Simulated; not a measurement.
# YPd2Si2, r2SCAN: a self-consistent calculation at fixed positions

Program: an electronic-structure code (development build), plane waves with its own PAW datasets. The cell is strained, with displaced atoms. It was generated, and needn't be a real material.

## Input

Lengths are in Å, energies in eV and positions fractional. Keys for the starting density, mixing and convergence are left out.

```yaml
crystal:
  lattice:
    - [0.001769, 4.217477, 0.000652]
    - [4.210677, 0.001769, 0.00049]
    - [2.105639, 2.108845, -5.026683]
  atoms:
    - { symbol: "Y", position: [0.013962, 0.944541, 0.020925] }
    - { symbol: Pd, position: [0.794515, 0.206468, 0.504471] }
    - { symbol: Pd, position: [0.292437, 0.832985, 0.510501] }
    - { symbol: Si, position: [0.391187, 0.349498, 0.224529] }
    - { symbol: Si, position: [0.614668, 0.661378, 0.71127] }
kpoints:
  mp_grid: { grid: [5, 5, 4], shift: [0.0, 0.5, 0.0] }
magnetization:
  spin_polarized: false
scf:
  occupations: { method: gaussian, width: 0.1148 }
  lower_state_search: "off"
hamiltonian:
  pseudopotentials: { kind: paw }
  xc: r2scan
basis:
  ecutwfc: 500
```

## Result

- Free energy: -19111.9070 eV per cell, -3822.3814 eV per atom (its zero depends on the PAW datasets)
- Energy extrapolated to zero smearing: -19111.8990 eV per cell
- Valence electrons: 55
- k-points at the start of the run: 51
- Spin: not polarised

Electrons near each atom are the smooth valence density's integral over a sphere (radii in Å: Y 1.40, Pd 1.40, Si 1.40). The spheres may overlap, only waves up to 11 Å⁻¹ are summed, and the values aren't ionic charges.

| Atom | Electrons |
|---|---|
| Y 1 | 8.76 |
| Pd 2 | 17.74 |
| Pd 3 | 17.92 |
| Si 4 | 3.78 |
| Si 5 | 4.21 |

Long-wave Fourier components of the smooth valence density, as its integral over the cell times exp(-iG·r), in electrons:

| h k l | d, Å | Re | Im |
|---|---|---|---|
| 0 0 1 | 5.027 | -22.8 | 0.34 |
| 1 0 0 | 3.890 | 3.93 | -0.59 |
| 1 0 1 | 3.889 | 4.59 | -2.00 |
| 0 1 0 | 3.884 | 14.8 | 1.05 |
| 0 1 1 | 3.884 | -7.49 | 2.89 |
| 1 1 1 | 2.981 | -12.1 | 10.2 |
| 1 -1 0 | 2.978 | -14.5 | 1.10 |
| 1 0 -1 | 2.624 | 4.75 | 0.14 |
| 1 0 2 | 2.623 | 4.45 | -0.86 |
| 0 1 -1 | 2.623 | -2.66 | 2.36 |
| 0 1 2 | 2.622 | 13.6 | -1.21 |
| 1 1 0 | 2.565 | 21.1 | -6.17 |
| 1 1 2 | 2.564 | 20.4 | -8.69 |
| 1 -1 -1 | 2.563 | 22.6 | -3.25 |

This state isn't known to be the ground state.
